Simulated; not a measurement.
# YbAu2, PBE: a self-consistent calculation at fixed positions

Program: an electronic-structure code (development build), plane waves with its own PAW datasets. The cell is strained, with displaced atoms. It was generated, and needn't be a real material.

## Input

Lengths are in Å, energies in eV and positions fractional. Keys for the starting density, mixing and convergence are left out.

```yaml
crystal:
  lattice:
    - [-0.016323, 3.616012, -0.011273]
    - [3.596981, -0.016323, 0.013831]
    - [1.773391, 1.813651, -4.397832]
  atoms:
    - { symbol: Yb, position: [0.001252, 0.006526, 0.989885] }
    - { symbol: Au, position: [0.326016, 0.328965, 0.336376] }
    - { symbol: Au, position: [0.667869, 0.709723, 0.634696] }
kpoints:
  mp_grid: { grid: [5, 5, 4], shift: [0.5, 0.5, 0.0] }
magnetization:
  spin_polarized: false
scf:
  occupations: { method: fermi_dirac }
  lower_state_search: "off"
hamiltonian:
  pseudopotentials: { kind: paw }
  xc: pbe
basis:
  ecutwfc: 420
```

## Result

- Free energy: -40095.5803 eV per cell, -13365.1934 eV per atom (its zero depends on the PAW datasets)
- Energy extrapolated to zero smearing: -40095.5026 eV per cell
- Valence electrons: 62
- k-points at the start of the run: 51
- Spin: not polarised

Electrons near each atom are the smooth valence density's integral over a sphere (radii in Å: Yb 1.40, Au 1.40). The spheres may overlap, only waves up to 11 Å⁻¹ are summed, and the values aren't ionic charges.

| Atom | Electrons |
|---|---|
| Yb 1 | 22.21 |
| Au 2 | 17.97 |
| Au 3 | 17.97 |

Long-wave Fourier components of the smooth valence density, as the integral over the cell of the density times exp(-iG·r), in electrons:

| h k l | d, Å | Re | Im |
|---|---|---|---|
| 0 0 1 | 4.399 | 1.91 | -0.37 |
| 1 0 1 | 3.352 | 6.57 | -0.23 |
| 0 1 0 | 3.338 | 8.13 | 0.43 |
| 1 0 0 | 3.337 | 5.23 | -0.37 |
| 0 1 1 | 3.320 | 3.78 | 0.81 |
| 1 -1 0 | 2.562 | 34.4 | 3.27 |
| 1 1 1 | 2.539 | 34.4 | -0.01 |
| 1 0 2 | 2.285 | 30.0 | 4.98 |
| 0 1 -1 | 2.281 | 29.7 | -4.92 |
| 1 0 -1 | 2.271 | 30.3 | -2.17 |
| 0 1 2 | 2.264 | 30.3 | 2.17 |
| 1 -1 1 | 2.223 | 2.10 | -1.34 |
| 1 -1 -1 | 2.204 | 5.11 | -0.80 |
| 1 1 0 | 2.200 | 2.63 | 0.43 |

This state isn't known to be the ground state.
